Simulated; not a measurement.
# O6Pb2TeMg, PBE with spin-orbit coupling: a self-consistent calculation at fixed positions

Program: an electronic-structure code (development build), plane waves with its own PAW datasets. The cell matches entry 1008899 of the Crystallography Open Database, at 1.041 times its volume per atom.

## Input

Lengths are in Å, energies in eV and positions fractional. Keys for the starting density, mixing and convergence are left out.

```yaml
crystal:
  lattice:
    - [0.0, 4.04628, 4.04628]
    - [4.04628, 0.0, 4.04628]
    - [4.04628, 4.04628, 0.0]
  atoms:
    - { symbol: O, position: [0.7393, 0.2607, 0.2607] }
    - { symbol: O, position: [0.2607, 0.7393, 0.2607] }
    - { symbol: O, position: [0.2607, 0.7393, 0.7393] }
    - { symbol: O, position: [0.7393, 0.2607, 0.7393] }
    - { symbol: O, position: [0.2607, 0.2607, 0.7393] }
    - { symbol: O, position: [0.7393, 0.7393, 0.2607] }
    - { symbol: Pb, position: [0.25, 0.25, 0.25] }
    - { symbol: Pb, position: [0.75, 0.75, 0.75] }
    - { symbol: Te, position: [0.5, 0.5, 0.5] }
    - { symbol: Mg, position: [0.0, 0.0, 0.0] }
kpoints:
  mp_grid: { grid: [4, 4, 4], shift: [0.0, 0.0, 0.0] }
magnetization:
  noncollinear: true
  spin_orbit: true
scf:
  occupations: { method: methfessel_paxton, width: 0.0146 }
hamiltonian:
  pseudopotentials: { kind: paw_fr }
  xc: pbe
basis:
  ecutwfc: 420
```

## Result

- Free energy: -36199.8967 eV per cell, -3619.9897 eV per atom (its zero depends on the PAW datasets)
- Energy extrapolated to zero smearing: -36199.8967 eV per cell
- Valence electrons: 90
- k-points at the start of the run: 8
- Spin: spinor wavefunctions, with every site's spin moment under 0.01 μB

Electrons near each atom are the smooth valence density's integral over a sphere (radii in Å: O 0.95, Pb 1.40, Te 1.40, Mg 1.40). The spheres may overlap, only waves up to 11 Å⁻¹ are summed, and the values aren't ionic charges.

| Atom | Electrons |
|---|---|
| O 1 | 5.71 |
| O 2 | 5.71 |
| O 3 | 5.71 |
| O 4 | 5.71 |
| O 5 | 5.71 |
| O 6 | 5.71 |
| Pb 7 | 11.77 |
| Pb 8 | 11.77 |
| Te 9 | 15.29 |
| Mg 10 | 9.41 |

Long-wave Fourier components of the smooth valence density, as its integral over the cell times exp(-iG·r), in electrons:

| h k l | d, Å | Re | Im |
|---|---|---|---|
| 0 0 1 | 4.672 | -6.00 | 0.00 |
| 0 1 0 | 4.672 | -6.00 | 0.00 |
| 1 0 0 | 4.672 | -6.00 | 0.00 |
| 1 1 1 | 4.672 | -6.00 | 0.00 |
| 0 1 1 | 4.046 | 10.6 | 0.00 |
| 1 0 1 | 4.046 | 10.6 | 0.00 |
| 1 1 0 | 4.046 | 10.6 | 0.00 |
| 0 1 -1 | 2.861 | 21.2 | 0.00 |
| 1 0 -1 | 2.861 | 21.2 | 0.00 |
| 1 1 2 | 2.861 | 21.2 | 0.00 |
| 1 2 1 | 2.861 | 21.2 | 0.00 |
| 1 -1 0 | 2.861 | 21.2 | 0.00 |
| 2 1 1 | 2.861 | 21.2 | 0.00 |
| 0 1 2 | 2.440 | -0.64 | 0.00 |

This state isn't known to be the ground state.
